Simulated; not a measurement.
# PLiMgPd, a composed functional: a self-consistent calculation at fixed positions

Program: an electronic-structure code (development build), plane waves with its own PAW datasets. The cell is a known structure type with other elements put in, then strained and with its atoms displaced. It was generated, and needn't be a real material.

## Input

Lengths are in Å, energies in eV and positions fractional. Keys for the starting density, mixing and convergence are left out.

```yaml
crystal:
  lattice:
    - [0.002178, 3.05089, 3.108219]
    - [3.04655, 0.044206, 3.066191]
    - [3.089263, 3.051574, 0.001494]
  atoms:
    - { symbol: P, position: [0.014101, 0.984717, 0.017025] }
    - { symbol: Li, position: [0.743548, 0.750395, 0.768885] }
    - { symbol: Mg, position: [0.506887, 0.488873, 0.50019] }
    - { symbol: Pd, position: [0.259109, 0.246027, 0.253348] }
kpoints:
  mp_grid: { grid: [5, 5, 5], shift: [0.0, 0.5, 0.0] }
magnetization:
  spin_polarized: false
scf:
  occupations: { method: methfessel_paxton, width: 0.0115 }
  lower_state_search: "off"
hamiltonian:
  pseudopotentials: { kind: paw }
  xc: { exchange: r2scan, correlation: pbe }
basis:
  ecutwfc: 500
```

## Result

- Free energy: -9878.2798 eV per cell, -2469.5700 eV per atom (its zero depends on the PAW datasets)
- Energy extrapolated to zero smearing: -9878.2798 eV per cell
- Valence electrons: 36
- k-points at the start of the run: 63
- Spin: not polarised

Electrons near each atom are the smooth valence density's integral over a sphere (radii in Å: P 1.39, Li 1.40, Mg 1.40, Pd 1.40). The spheres may overlap, only waves up to 11 Å⁻¹ are summed, and the values aren't ionic charges.

| Atom | Electrons |
|---|---|
| P 1 | 4.56 |
| Li 2 | 2.92 |
| Mg 3 | 9.08 |
| Pd 4 | 17.50 |

Long-wave Fourier components of the smooth valence density, as its integral over the cell times exp(-iG·r), in electrons:

| h k l | d, Å | Re | Im |
|---|---|---|---|
| 1 1 1 | 3.553 | -4.59 | 10.7 |
| 0 0 1 | 3.550 | -5.17 | -11.4 |
| 1 0 0 | 3.548 | -5.97 | -11.0 |
| 0 1 0 | 3.484 | -4.80 | -11.3 |
| 1 1 0 | 3.086 | -4.78 | 0.51 |
| 0 1 1 | 3.066 | -4.77 | 0.65 |
| 1 0 1 | 3.029 | -4.73 | 0.39 |
| 1 0 -1 | 2.190 | 16.5 | -0.31 |
| 2 1 1 | 2.177 | 16.3 | -1.17 |
| 1 1 2 | 2.171 | 16.3 | -0.86 |
| 1 2 1 | 2.161 | 16.3 | 0.21 |
| 0 1 -1 | 2.146 | 16.1 | 1.06 |
| 1 -1 0 | 2.139 | 16.0 | -1.35 |
| 2 1 0 | 1.868 | -4.73 | 5.24 |

This state isn't known to be the ground state.
